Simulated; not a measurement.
# O10La3Re2, a composed functional: a self-consistent calculation at fixed positions

Program: an electronic-structure code (development build), plane waves with its own PAW datasets. The cell is disordered. It was generated, and needn't be a real material.

## Input

Lengths are in Å, energies in eV and positions fractional. Keys for the starting density, mixing and convergence are left out.

```yaml
crystal:
  lattice:
    - [5.383338, 0.461438, 0.692905]
    - [-0.106674, 6.096087, 0.482491]
    - [-1.1736, -0.912064, 5.909386]
  atoms:
    - { symbol: O, position: [0.690433, 0.078788, 0.403752] }
    - { symbol: O, position: [0.511238, 0.389407, 0.022793] }
    - { symbol: O, position: [0.127962, 0.488932, 0.520768] }
    - { symbol: O, position: [0.74122, 0.775581, 0.421221] }
    - { symbol: La, position: [0.137311, 0.218128, 0.81906] }
    - { symbol: La, position: [0.209966, 0.684111, 0.182026] }
    - { symbol: O, position: [0.532097, 0.180842, 0.617393] }
    - { symbol: O, position: [0.414649, 0.328961, 0.398068] }
    - { symbol: O, position: [0.831862, 0.413858, 0.542939] }
    - { symbol: O, position: [0.683371, 0.342862, 0.807899] }
    - { symbol: La, position: [0.673371, 0.949519, 0.996275] }
    - { symbol: Re, position: [0.49165, 0.615159, 0.630734] }
    - { symbol: Re, position: [0.059414, 0.179346, 0.311186] }
    - { symbol: O, position: [0.668368, 0.302362, 0.252982] }
    - { symbol: O, position: [0.852082, 0.555623, 0.917718] }
kpoints:
  mp_grid: { grid: [4, 3, 3], shift: [0.0, 0.5, 0.5] }
magnetization:
  spin_polarized: false
scf:
  occupations: { method: fermi_dirac }
  lower_state_search: "off"
hamiltonian:
  pseudopotentials: { kind: paw }
  xc:
    exchange: { pbe: { weight: 1.0, kappa: 0.929, mu: 0.152 } }
    correlation: lda
basis:
  ecutwfc: 420
```

## Result

- Free energy: -46121.0461 eV per cell, -3074.7364 eV per atom (its zero depends on the PAW datasets)
- Energy extrapolated to zero smearing: -46120.8556 eV per cell
- Valence electrons: 123
- k-points at the start of the run: 19
- Spin: not polarised

Electrons near each atom are the smooth valence density's integral over a sphere (radii in Å: O 0.95, La 1.40, Re 1.40). The spheres may overlap, only waves up to 11 Å⁻¹ are summed, and the values aren't ionic charges.

| Atom | Electrons |
|---|---|
| O 1 | 5.54 |
| O 2 | 5.59 |
| O 3 | 5.59 |
| O 4 | 5.45 |
| La 5 | 8.36 |
| La 6 | 8.30 |
| O 7 | 5.60 |
| O 8 | 5.60 |
| O 9 | 5.56 |
| O 10 | 5.59 |
| La 11 | 8.36 |
| Re 12 | 13.38 |
| Re 13 | 13.55 |
| O 14 | 5.59 |
| O 15 | 5.60 |

Long-wave Fourier components of the smooth valence density, as the integral over the cell of the density times exp(-iG·r), in electrons:

| h k l | d, Å | Re | Im |
|---|---|---|---|
| 0 1 0 | 6.085 | -17.0 | -22.7 |
| 0 0 1 | 6.062 | -14.9 | -4.05 |
| 1 0 0 | 5.416 | -10.0 | 12.4 |
| 0 1 -1 | 4.438 | 9.05 | 16.4 |
| 1 1 0 | 4.199 | 5.78 | -0.22 |
| 1 0 -1 | 4.197 | 7.24 | 11.4 |
| 0 1 1 | 4.164 | 1.74 | -6.72 |
| 1 -1 0 | 3.908 | 4.38 | 6.76 |
| 1 0 1 | 3.897 | -1.07 | -9.60 |
| 1 1 -1 | 3.629 | -7.76 | 5.12 |
| 1 -1 -1 | 3.304 | -6.74 | -9.02 |
| 1 1 1 | 3.298 | 9.78 | -3.27 |
| 1 -1 1 | 3.265 | 3.03 | -9.09 |
| 0 2 0 | 3.043 | -8.88 | -6.53 |

This state isn't known to be the ground state.
